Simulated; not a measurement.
# CsCrO3, r2SCAN0: a self-consistent calculation at fixed positions

Program: an electronic-structure code (development build), plane waves with its own PAW datasets. The cell is a known structure type with other elements put in, at an estimated volume. It was generated, and needn't be a real material.

## Input

Lengths are in Å, energies in eV and positions fractional. Keys for the starting density, mixing and convergence are left out.

```yaml
crystal:
  lattice:
    - [4.26695652, 0.0, 0.0]
    - [0.0, 4.26695652, 0.0]
    - [0.0, 0.0, 4.26695652]
  atoms:
    - { symbol: Cs, position: [0.0, 0.0, 0.0] }
    - { symbol: Cr, position: [0.5, 0.5, 0.5], spin: 3.0 }
    - { symbol: O, position: [0.0, 0.5, 0.5] }
    - { symbol: O, position: [0.5, 0.0, 0.5] }
    - { symbol: O, position: [0.5, 0.5, 0.0] }
kpoints:
  mp_grid: { grid: [4, 4, 4], shift: [0, 0, 0] }
magnetization:
  spin_polarized: true
scf:
  occupations: { method: fermi_dirac }
hamiltonian:
  pseudopotentials: { kind: paw }
  xc: r2scan0
basis:
  ecutwfc: 500
```

## Result

- Free energy: -10769.8124 eV per cell, -2153.9625 eV per atom (its zero depends on the PAW datasets)
- Energy extrapolated to zero smearing: -10769.8124 eV per cell
- Valence electrons: 41
- k-points at the start of the run: 10
- Spin: collinear
- Total spin moment of the cell: about 1.0 μB

Electrons near each atom are the smooth valence density's integral over a sphere (radii in Å: Cs 1.40, Cr 1.40, O 0.95). The spheres may overlap, only waves up to 11 Å⁻¹ are summed, and the values aren't ionic charges. The spin moments are the program's own, from other spheres that don't overlap.

| Atom | Electrons | Spin moment, μB |
|---|---|---|
| Cs 1 | 6.75 | -0.05 |
| Cr 2 | 13.00 | 2.61 |
| O 3 | 5.44 | -0.85 |
| O 4 | 5.63 | -0.05 |
| O 5 | 5.44 | -0.85 |

Long-wave Fourier components of the smooth valence density, as its integral over the cell times exp(-iG·r), in electrons:

| h k l | d, Å | Re | Im |
|---|---|---|---|
| 0 0 1 | 4.267 | -11.2 | 0.00 |
| 0 1 0 | 4.267 | -10.8 | 0.00 |
| 1 0 0 | 4.267 | -11.2 | 0.00 |
| 0 1 1 | 3.017 | 7.53 | 0.00 |
| 0 1 -1 | 3.017 | 7.53 | 0.00 |
| 1 0 1 | 3.017 | 8.10 | 0.00 |
| 1 0 -1 | 3.017 | 8.10 | 0.00 |
| 1 1 0 | 3.017 | 7.53 | 0.00 |
| 1 -1 0 | 3.017 | 7.53 | 0.00 |
| 1 1 1 | 2.463 | 5.18 | 0.00 |
| 1 1 -1 | 2.463 | 5.18 | 0.00 |
| 1 -1 1 | 2.463 | 5.18 | 0.00 |
| 1 -1 -1 | 2.463 | 5.18 | 0.00 |
| 0 0 2 | 2.134 | 17.4 | 0.00 |

This state isn't known to be the ground state. A hybrid can settle in a wrong state on a partly filled d or f shell, so these values are doubtful.
